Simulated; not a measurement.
# KAg2PS4, a composed functional: a self-consistent calculation at fixed positions

Program: an electronic-structure code (development build), plane waves with its own PAW datasets. The cell is strained, with displaced atoms. It was generated, and needn't be a real material.

## Input

Lengths are in Å, energies in eV and positions fractional. Keys for the starting density, mixing and convergence are left out.

```yaml
crystal:
  lattice:
    - [-3.354953, 3.361007, 4.112623]
    - [3.369642, -3.350153, 4.115744]
    - [3.306244, 3.301444, -4.103792]
  atoms:
    - { symbol: K, position: [0.501417, 0.493122, 0.006595] }
    - { symbol: Ag, position: [0.754355, 0.250897, 0.503909] }
    - { symbol: Ag, position: [0.26468, 0.751395, 0.515489] }
    - { symbol: P, position: [0.003947, 0.00428, 0.001684] }
    - { symbol: S, position: [0.318378, 0.326169, 0.347014] }
    - { symbol: S, position: [0.676173, 0.038649, 0.996609] }
    - { symbol: S, position: [0.957199, 0.952028, 0.637794] }
    - { symbol: S, position: [0.048521, 0.69013, 0.003659] }
kpoints:
  mp_grid: { grid: [4, 4, 4], shift: [0.5, 0.5, 0.5] }
magnetization:
  spin_polarized: false
scf:
  occupations: { method: fermi_dirac }
  lower_state_search: "off"
hamiltonian:
  pseudopotentials: { kind: paw }
  xc: { exchange: r2scan, correlation: pbe }
basis:
  ecutwfc: 500
```

## Result

- Free energy: -21137.2889 eV per cell, -2642.1611 eV per atom (its zero depends on the PAW datasets)
- Energy extrapolated to zero smearing: -21137.2889 eV per cell
- Valence electrons: 76
- k-points at the start of the run: 32
- Spin: not polarised

Electrons near each atom are the smooth valence density's integral over a sphere (radii in Å: K 1.40, Ag 1.40, P 1.39, S 1.32). The spheres may overlap, only waves up to 11 Å⁻¹ are summed, and the values aren't ionic charges.

| Atom | Electrons |
|---|---|
| K 1 | 7.83 |
| Ag 2 | 17.95 |
| Ag 3 | 18.00 |
| P 4 | 5.60 |
| S 5 | 5.56 |
| S 6 | 5.50 |
| S 7 | 5.55 |
| S 8 | 5.51 |

Long-wave Fourier components of the smooth valence density, as the integral over the cell of the density times exp(-iG·r), in electrons:

| h k l | d, Å | Re | Im |
|---|---|---|---|
| 0 1 0 | 5.193 | 1.39 | 0.06 |
| 1 0 0 | 5.184 | 0.07 | -0.18 |
| 1 0 -1 | 5.175 | 1.17 | -0.76 |
| 0 1 -1 | 5.171 | 2.84 | -1.19 |
| 1 -1 0 | 4.750 | -18.7 | 1.32 |
| 0 0 1 | 4.681 | -18.4 | 1.36 |
| 1 1 -1 | 4.114 | -23.9 | 0.65 |
| 1 -1 -1 | 3.338 | 26.8 | 0.27 |
| 1 -1 1 | 3.331 | 26.7 | -3.85 |
| 0 2 -1 | 3.111 | 31.9 | -6.93 |
| 2 0 -1 | 3.109 | 32.2 | -10.7 |
| 1 1 0 | 3.097 | 32.5 | 7.50 |
| 1 1 -2 | 3.084 | 32.5 | 10.3 |
| 1 -2 0 | 2.822 | -4.70 | 5.27 |

This state isn't known to be the ground state.
